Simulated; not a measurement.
# Si4Hf4Pt4, a composed functional: a self-consistent calculation at fixed positions

Program: an electronic-structure code (development build), plane waves with its own PAW datasets. The cell is a slab in vacuum. It was generated, and needn't be a real material.

## Input

Lengths are in Å, energies in eV and positions fractional. Keys for the starting density, mixing and convergence are left out.

```yaml
crystal:
  lattice:
    - [7.51408, 0.0, 0.0]
    - [0.065492, 6.620534, 0.0]
    - [0.0, 0.0, 19.00818476]
  atoms:
    - { symbol: Si, position: [0.614289, 0.752314, 0.44836764] }
    - { symbol: Si, position: [0.126571, 0.730097, 0.54972061] }
    - { symbol: Si, position: [0.881327, 0.253409, 0.44717579] }
    - { symbol: Si, position: [0.381264, 0.239149, 0.55282421] }
    - { symbol: Hf, position: [0.174832, 0.019817, 0.44835897] }
    - { symbol: Hf, position: [0.682605, 0.469663, 0.55202965] }
    - { symbol: Hf, position: [0.326915, 0.527712, 0.44997876] }
    - { symbol: Hf, position: [0.829794, 0.966326, 0.55148438] }
    - { symbol: Pt, position: [0.568294, 0.141997, 0.4476324] }
    - { symbol: Pt, position: [0.06569, 0.35566, 0.55073181] }
    - { symbol: Pt, position: [0.943121, 0.653349, 0.44857761] }
    - { symbol: Pt, position: [0.4449, 0.844901, 0.5521123] }
kpoints:
  mp_grid: { grid: [3, 3, 1], shift: [0.0, 0.5, 0.0] }
magnetization:
  spin_polarized: false
scf:
  occupations: { method: gaussian, width: 0.0158 }
  lower_state_search: "off"
hamiltonian:
  pseudopotentials: { kind: paw }
  xc: { exchange: rpbe, correlation: lyp }
efield:
  axis: 3
  dipole_correction: true
basis:
  ecutwfc: 420
```

## Result

- Free energy: -115537.8301 eV per cell, -9628.1525 eV per atom (its zero depends on the PAW datasets)
- Energy extrapolated to zero smearing: -115537.8301 eV per cell
- Valence electrons: 192
- k-points at the start of the run: 5
- Spin: not polarised

Electrons near each atom are the smooth valence density's integral over a sphere (radii in Å: Si 1.40, Hf 1.40, Pt 1.40). The spheres may overlap, only waves up to 11 Å⁻¹ are summed, and the values aren't ionic charges.

| Atom | Electrons |
|---|---|
| Si 1 | 3.53 |
| Si 2 | 3.60 |
| Si 3 | 3.48 |
| Si 4 | 3.44 |
| Hf 5 | 23.82 |
| Hf 6 | 23.81 |
| Hf 7 | 23.87 |
| Hf 8 | 23.81 |
| Pt 9 | 17.01 |
| Pt 10 | 17.05 |
| Pt 11 | 17.03 |
| Pt 12 | 17.03 |

Long-wave Fourier components of the smooth valence density, as its integral over the cell times exp(-iG·r), in electrons:

| h k l | d, Å | Re | Im |
|---|---|---|---|
| 0 0 1 | 19.008 | -179 | 0.14 |
| 0 0 2 | 9.504 | 145 | -0.23 |
| 1 0 0 | 7.514 | 1.31 | 0.53 |
| 1 0 1 | 6.988 | -17.1 | -0.34 |
| 1 0 -1 | 6.988 | 14.6 | -0.46 |
| 0 1 0 | 6.620 | -0.09 | 2.96 |
| 0 0 3 | 6.336 | -95.8 | 0.23 |
| 0 1 1 | 6.252 | 0.24 | -3.78 |
| 0 1 -1 | 6.252 | 0.10 | -1.83 |
| 1 0 2 | 5.894 | 30.8 | -0.14 |
| 1 0 -2 | 5.894 | -28.4 | 0.23 |
| 0 1 2 | 5.432 | -0.56 | 4.09 |
| 0 1 -2 | 5.432 | -0.24 | 0.65 |
| 1 1 0 | 4.992 | 6.78 | 1.20 |

This state isn't known to be the ground state.
